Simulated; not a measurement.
# Ga2Se4Tl2, RPBE: a self-consistent calculation at fixed positions

Program: an electronic-structure code (development build), plane waves with its own PAW datasets. The cell is a known structure type with other elements put in, at an estimated volume, with no exact symmetry. It was generated, and needn't be a real material.

## Input

Lengths are in Å, energies in eV and positions fractional. Keys for the starting density, mixing and convergence are left out.

```yaml
crystal:
  lattice:
    - [0.10231127, -0.03897525, 6.60827812]
    - [4.19450123, -4.07111037, 3.39087562]
    - [3.96428225, 3.94320267, -3.26525661]
  atoms:
    - { symbol: Ga, position: [0.762552, 0.494124, 0.507892] }
    - { symbol: Ga, position: [0.25624, 0.498831, 0.501479] }
    - { symbol: Se, position: [0.680623, 0.49561, 0.845233] }
    - { symbol: Se, position: [0.172378, 0.155193, 0.502586] }
    - { symbol: Se, position: [0.319119, 0.507314, 0.157711] }
    - { symbol: Se, position: [0.828951, 0.835845, 0.499958] }
    - { symbol: Tl, position: [0.238654, 0.009553, 0.992631] }
    - { symbol: Tl, position: [0.75856, 0.995787, 0.998159] }
kpoints:
  mp_grid: { grid: [4, 3, 3], shift: [0.0, 0.0, 0.5] }
magnetization:
  spin_polarized: false
scf:
  occupations: { method: fermi_dirac, width: 0.0116 }
  lower_state_search: "off"
hamiltonian:
  pseudopotentials: { kind: paw }
  xc: rpbe
basis:
  ecutwfc: 420
```

## Result

- Free energy: -52400.1802 eV per cell, -6550.0225 eV per atom (its zero depends on the PAW datasets)
- Energy extrapolated to zero smearing: -52400.1802 eV per cell
- Valence electrons: 116
- k-points at the start of the run: 19
- Spin: not polarised

Electrons near each atom are the smooth valence density's integral over a sphere (radii in Å: Ga 1.40, Se 1.40, Tl 1.40). The spheres may overlap, only waves up to 11 Å⁻¹ are summed, and the values aren't ionic charges.

| Atom | Electrons |
|---|---|
| Ga 1 | 11.89 |
| Ga 2 | 11.87 |
| Se 3 | 14.98 |
| Se 4 | 14.96 |
| Se 5 | 14.96 |
| Se 6 | 14.97 |
| Tl 7 | 11.14 |
| Tl 8 | 11.14 |

Long-wave Fourier components of the smooth valence density, as its integral over the cell times exp(-iG·r), in electrons:

| h k l | d, Å | Re | Im |
|---|---|---|---|
| 0 1 0 | 5.792 | -14.8 | -0.17 |
| 0 0 1 | 5.612 | -14.3 | 1.35 |
| 1 1 0 | 5.211 | -0.68 | -0.43 |
| 1 1 -1 | 5.114 | -0.47 | 0.42 |
| 1 0 0 | 5.059 | 3.10 | -0.08 |
| 1 0 -1 | 5.057 | 2.03 | 0.07 |
| 0 1 1 | 4.076 | 11.6 | 0.04 |
| 0 1 -1 | 3.986 | 9.45 | -0.26 |
| 2 1 -1 | 3.303 | 12.4 | 2.37 |
| 1 2 0 | 3.258 | -34.6 | -0.98 |
| 1 2 -1 | 3.211 | 33.0 | 1.32 |
| 1 1 1 | 3.179 | 34.7 | -0.23 |
| 1 -1 -1 | 3.169 | -33.4 | 0.28 |
| 1 -1 0 | 3.147 | 32.0 | -0.55 |

This state isn't known to be the ground state.
